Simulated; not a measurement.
# As2Mn2Yb, PBE: a self-consistent calculation at fixed positions

Program: an electronic-structure code (development build), plane waves with its own PAW datasets. The cell is strained, with displaced atoms. It was generated, and needn't be a real material.

## Input

Lengths are in Å, energies in eV and positions fractional. Keys for the starting density, mixing and convergence are left out.

```yaml
crystal:
  lattice:
    - [2.093537, 3.698393, 0.161819]
    - [-2.285485, 3.809213, 0.108766]
    - [0.087425, 0.257438, 6.807192]
  atoms:
    - { symbol: As, position: [0.311051, 0.299971, 0.246351] }
    - { symbol: As, position: [0.671719, 0.698073, 0.733799] }
    - { symbol: Mn, position: [0.327193, 0.375618, 0.620885] }
    - { symbol: Mn, position: [0.657621, 0.625093, 0.366674] }
    - { symbol: Yb, position: [0.981416, 0.987807, 0.999434] }
kpoints:
  mp_grid: { grid: [5, 5, 3], shift: [0.0, 0.5, 0.5] }
magnetization:
  spin_polarized: false
scf:
  occupations: { method: fermi_dirac }
  lower_state_search: "off"
hamiltonian:
  pseudopotentials: { kind: paw }
  xc: pbe
basis:
  ecutwfc: 420
```

## Result

- Free energy: -31304.8610 eV per cell, -6260.9722 eV per atom (its zero depends on the PAW datasets)
- Energy extrapolated to zero smearing: -31304.6516 eV per cell
- Valence electrons: 84
- k-points at the start of the run: 38
- Spin: not polarised

Electrons near each atom are the smooth valence density's integral over a sphere (radii in Å: As 1.40, Mn 1.40, Yb 1.40). The spheres may overlap, only waves up to 11 Å⁻¹ are summed, and the values aren't ionic charges.

| Atom | Electrons |
|---|---|
| As 1 | 14.12 |
| As 2 | 14.11 |
| Mn 3 | 14.21 |
| Mn 4 | 14.22 |
| Yb 5 | 21.96 |

Long-wave Fourier components of the smooth valence density, as its integral over the cell times exp(-iG·r), in electrons:

| h k l | d, Å | Re | Im |
|---|---|---|---|
| 0 0 1 | 6.792 | 1.49 | -0.75 |
| 0 1 0 | 3.865 | -5.52 | 1.42 |
| 1 1 0 | 3.742 | -4.29 | 2.28 |
| 1 0 0 | 3.693 | -3.21 | 1.05 |
| 0 0 2 | 3.396 | -4.45 | -2.62 |
| 1 1 1 | 3.386 | 21.0 | 4.35 |
| 0 1 1 | 3.380 | 19.4 | 0.83 |
| 0 1 -1 | 3.339 | 37.8 | 0.12 |
| 1 0 1 | 3.330 | 19.6 | 1.72 |
| 1 1 -1 | 3.179 | 21.5 | 3.36 |
| 1 0 -1 | 3.165 | 30.2 | 1.70 |
| 1 1 2 | 2.614 | 45.0 | 7.49 |
| 1 0 2 | 2.578 | 7.80 | 1.43 |
| 0 1 2 | 2.569 | 8.96 | 1.18 |

This state isn't known to be the ground state.
